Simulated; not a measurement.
# Sr4Hg2, r2SCAN with spin-orbit coupling: a self-consistent calculation at fixed positions

Program: an electronic-structure code (development build), plane waves with its own PAW datasets. The cell is a known structure type with other elements put in, at an estimated volume. It was generated, and needn't be a real material.

## Input

Lengths are in Å, energies in eV and positions fractional. Keys for the starting density, mixing and convergence are left out.

```yaml
crystal:
  lattice:
    - [2.769496, 4.796905, 0.0]
    - [-2.769496, 4.796905, 0.0]
    - [0.0, 0.0, 6.912061]
  atoms:
    - { symbol: Sr, position: [0.3333, 0.3334, 0.75] }
    - { symbol: Sr, position: [0.6666, 0.6667, 0.25] }
    - { symbol: Hg, position: [0.3333, 0.3334, 0.25] }
    - { symbol: Hg, position: [0.6666, 0.6667, 0.75] }
    - { symbol: Sr, position: [0.0, 0.0, 0.0] }
    - { symbol: Sr, position: [0.0, 0.0, 0.5] }
kpoints:
  mp_grid: { grid: [4, 4, 3], shift: [0.0, 0.0, 0.0] }
magnetization:
  noncollinear: true
  spin_orbit: true
scf:
  occupations: { method: fermi_dirac, width: 0.0658 }
hamiltonian:
  pseudopotentials: { kind: paw_fr }
  xc: r2scan
basis:
  ecutwfc: 500
```

## Result

- Free energy: -41810.5448 eV per cell, -6968.4241 eV per atom (its zero depends on the PAW datasets)
- Energy extrapolated to zero smearing: -41810.4990 eV per cell
- Valence electrons: 80
- k-points at the start of the run: 14
- Spin: spinor wavefunctions, with every site's spin moment under 0.01 μB

Electrons near each atom are the smooth valence density's integral over a sphere (radii in Å: Sr 1.40, Hg 1.40). The spheres may overlap, only waves up to 11 Å⁻¹ are summed, and the values aren't ionic charges.

| Atom | Electrons |
|---|---|
| Sr 1 | 8.09 |
| Sr 2 | 8.09 |
| Hg 3 | 18.69 |
| Hg 4 | 18.69 |
| Sr 5 | 8.08 |
| Sr 6 | 8.08 |

Long-wave Fourier components of the smooth valence density, as its integral over the cell times exp(-iG·r), in electrons:

| h k l | d, Å | Re | Im |
|---|---|---|---|
| 0 1 0 | 4.797 | -9.65 | 0.01 |
| 1 0 0 | 4.797 | -9.65 | -0.01 |
| 1 1 0 | 4.797 | -9.63 | 0.00 |
| 0 1 1 | 3.941 | -15.8 | 0.00 |
| 0 1 -1 | 3.941 | 15.8 | 0.00 |
| 1 0 1 | 3.941 | -15.8 | 0.00 |
| 1 0 -1 | 3.941 | 15.8 | 0.00 |
| 1 1 1 | 3.941 | 15.8 | 0.00 |
| 1 1 -1 | 3.941 | -15.8 | 0.00 |
| 0 0 2 | 3.456 | -28.0 | 0.00 |
| 0 1 2 | 2.804 | 24.4 | -0.01 |
| 0 1 -2 | 2.804 | 24.4 | -0.01 |
| 1 0 2 | 2.804 | 24.4 | 0.01 |
| 1 0 -2 | 2.804 | 24.4 | 0.01 |

This state isn't known to be the ground state.
